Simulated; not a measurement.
# O8Cs4As2Hf2, PBE: a self-consistent calculation at fixed positions

Program: an electronic-structure code (development build), plane waves with its own PAW datasets. The cell is disordered. It was generated, and needn't be a real material.

## Input

Lengths are in Å, energies in eV and positions fractional. Keys for the starting density, mixing and convergence are left out.

```yaml
crystal:
  lattice:
    - [7.358759, 0.306842, -1.319794]
    - [0.7648, 7.366566, 0.63225]
    - [0.214949, 0.095042, 6.273472]
  atoms:
    - { symbol: O, position: [0.482985, 0.063262, 0.002494] }
    - { symbol: O, position: [0.724391, 0.852564, 0.713554] }
    - { symbol: Cs, position: [0.346782, 0.901168, 0.599552] }
    - { symbol: Cs, position: [0.96952, 0.057107, 0.909589] }
    - { symbol: O, position: [0.210491, 0.251861, 0.670141] }
    - { symbol: O, position: [0.491662, 0.222838, 0.497417] }
    - { symbol: As, position: [0.685755, 0.663811, 0.503226] }
    - { symbol: As, position: [0.636504, 0.811602, 0.027655] }
    - { symbol: Hf, position: [0.387877, 0.5313, 0.314835] }
    - { symbol: Hf, position: [0.09387, 0.515869, 0.819008] }
    - { symbol: O, position: [0.314498, 0.940985, 0.149885] }
    - { symbol: O, position: [0.809214, 0.650675, 0.880637] }
    - { symbol: O, position: [0.984509, 0.799204, 0.596509] }
    - { symbol: O, position: [0.112054, 0.778055, 0.24518] }
    - { symbol: Cs, position: [0.958014, 0.410988, 0.308777] }
    - { symbol: Cs, position: [0.551155, 0.412833, 0.857736] }
kpoints:
  mp_grid: { grid: [3, 3, 3], shift: [0.5, 0.0, 0.5] }
magnetization:
  spin_polarized: false
scf:
  occupations: { method: fermi_dirac }
  lower_state_search: "off"
hamiltonian:
  pseudopotentials: { kind: paw }
  xc: pbe
basis:
  ecutwfc: 420
```

## Result

- Free energy: -68358.6962 eV per cell, -4272.4185 eV per atom (its zero depends on the PAW datasets)
- Energy extrapolated to zero smearing: -68358.4798 eV per cell
- Valence electrons: 166
- k-points at the start of the run: 14
- Spin: not polarised

Electrons near each atom are the smooth valence density's integral over a sphere (radii in Å: O 0.95, Cs 1.40, As 1.40, Hf 1.40). The spheres may overlap, only waves up to 11 Å⁻¹ are summed, and the values aren't ionic charges.

| Atom | Electrons |
|---|---|
| O 1 | 5.39 |
| O 2 | 5.49 |
| Cs 3 | 6.78 |
| Cs 4 | 6.73 |
| O 5 | 5.43 |
| O 6 | 5.37 |
| As 7 | 13.99 |
| As 8 | 13.94 |
| Hf 9 | 23.63 |
| Hf 10 | 23.64 |
| O 11 | 5.28 |
| O 12 | 5.57 |
| O 13 | 5.38 |
| O 14 | 5.35 |
| Cs 15 | 6.74 |
| Cs 16 | 6.77 |

Long-wave Fourier components of the smooth valence density, as its integral over the cell times exp(-iG·r), in electrons:

| h k l | d, Å | Re | Im |
|---|---|---|---|
| 1 0 0 | 7.330 | -10.9 | -10.2 |
| 0 1 0 | 7.316 | -33.9 | 34.4 |
| 0 0 1 | 6.167 | 0.98 | 11.3 |
| 1 1 0 | 5.596 | -26.4 | 10.4 |
| 1 0 -1 | 5.133 | 18.9 | -22.3 |
| 0 1 1 | 5.032 | 16.7 | 2.08 |
| 1 -1 0 | 4.842 | 12.3 | 13.7 |
| 0 1 -1 | 4.451 | 8.13 | -1.40 |
| 1 0 1 | 4.391 | -1.81 | 30.9 |
| 1 -1 -1 | 4.207 | -22.1 | 16.0 |
| 1 1 -1 | 4.197 | -6.50 | 36.0 |
| 1 1 1 | 4.093 | -22.2 | -33.7 |
| 2 0 0 | 3.665 | 10.2 | -12.3 |
| 0 2 0 | 3.658 | 17.6 | -2.06 |

This state isn't known to be the ground state.
